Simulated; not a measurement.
# CaS4SrLi2, BLYP: a self-consistent calculation at fixed positions

Program: an electronic-structure code (development build), plane waves with its own PAW datasets. The cell is a known structure type with other elements put in, at an estimated volume. It was generated, and needn't be a real material.

## Input

Lengths are in Å, energies in eV and positions fractional. Keys for the starting density, mixing and convergence are left out.

```yaml
crystal:
  lattice:
    - [-3.361118, 3.361118, 3.982272]
    - [3.361118, -3.361118, 3.982272]
    - [3.361118, 3.361118, -3.982272]
  atoms:
    - { symbol: Ca, position: [0.5, 0.5, 0.0] }
    - { symbol: S, position: [0.14205, 0.53335, 0.0] }
    - { symbol: S, position: [0.46665, 0.46665, 0.6087] }
    - { symbol: S, position: [0.53335, 0.14205, 0.0] }
    - { symbol: S, position: [0.85795, 0.85795, 0.3913] }
    - { symbol: Sr, position: [0.0, 0.0, 0.0] }
    - { symbol: Li, position: [0.75, 0.25, 0.5] }
    - { symbol: Li, position: [0.25, 0.75, 0.5] }
kpoints:
  mp_grid: { grid: [4, 4, 4], shift: [0.5, 0.5, 0.5] }
magnetization:
  spin_polarized: false
scf:
  occupations: { method: fermi_dirac }
  lower_state_search: "off"
hamiltonian:
  pseudopotentials: { kind: paw }
  xc: blyp
basis:
  ecutwfc: 420
```

## Result

- Free energy: -9423.0814 eV per cell, -1177.8852 eV per atom (its zero depends on the PAW datasets)
- Energy extrapolated to zero smearing: -9422.9147 eV per cell
- Valence electrons: 50
- k-points at the start of the run: 11
- Spin: not polarised

Electrons near each atom are the smooth valence density's integral over a sphere (radii in Å: Ca 1.40, S 1.32, Sr 1.40, Li 1.40). The spheres may overlap, only waves up to 11 Å⁻¹ are summed, and the values aren't ionic charges.

| Atom | Electrons |
|---|---|
| Ca 1 | 9.41 |
| S 2 | 5.35 |
| S 3 | 5.35 |
| S 4 | 5.35 |
| S 5 | 5.35 |
| Sr 6 | 7.96 |
| Li 7 | 2.67 |
| Li 8 | 2.67 |

Long-wave Fourier components of the smooth valence density, as its integral over the cell times exp(-iG·r), in electrons:

| h k l | d, Å | Re | Im |
|---|---|---|---|
| 0 1 0 | 5.137 | -4.00 | 0.00 |
| 0 1 -1 | 5.137 | -4.00 | 0.00 |
| 1 0 0 | 5.137 | -4.00 | 0.00 |
| 1 0 -1 | 5.137 | -4.00 | 0.00 |
| 0 0 1 | 4.753 | 12.0 | 0.00 |
| 1 -1 0 | 4.753 | 12.0 | 0.00 |
| 1 1 -1 | 3.982 | 1.67 | 0.00 |
| 1 -1 1 | 3.361 | 5.33 | 0.00 |
| 1 -1 -1 | 3.361 | 5.33 | 0.00 |
| 0 2 -1 | 3.053 | 13.7 | -8.81 |
| 1 1 0 | 3.053 | 13.7 | 8.81 |
| 1 1 -2 | 3.053 | 13.7 | 8.81 |
| 2 0 -1 | 3.053 | 13.7 | -8.81 |
| 0 1 1 | 2.813 | 0.19 | -4.84 |

This state isn't known to be the ground state.
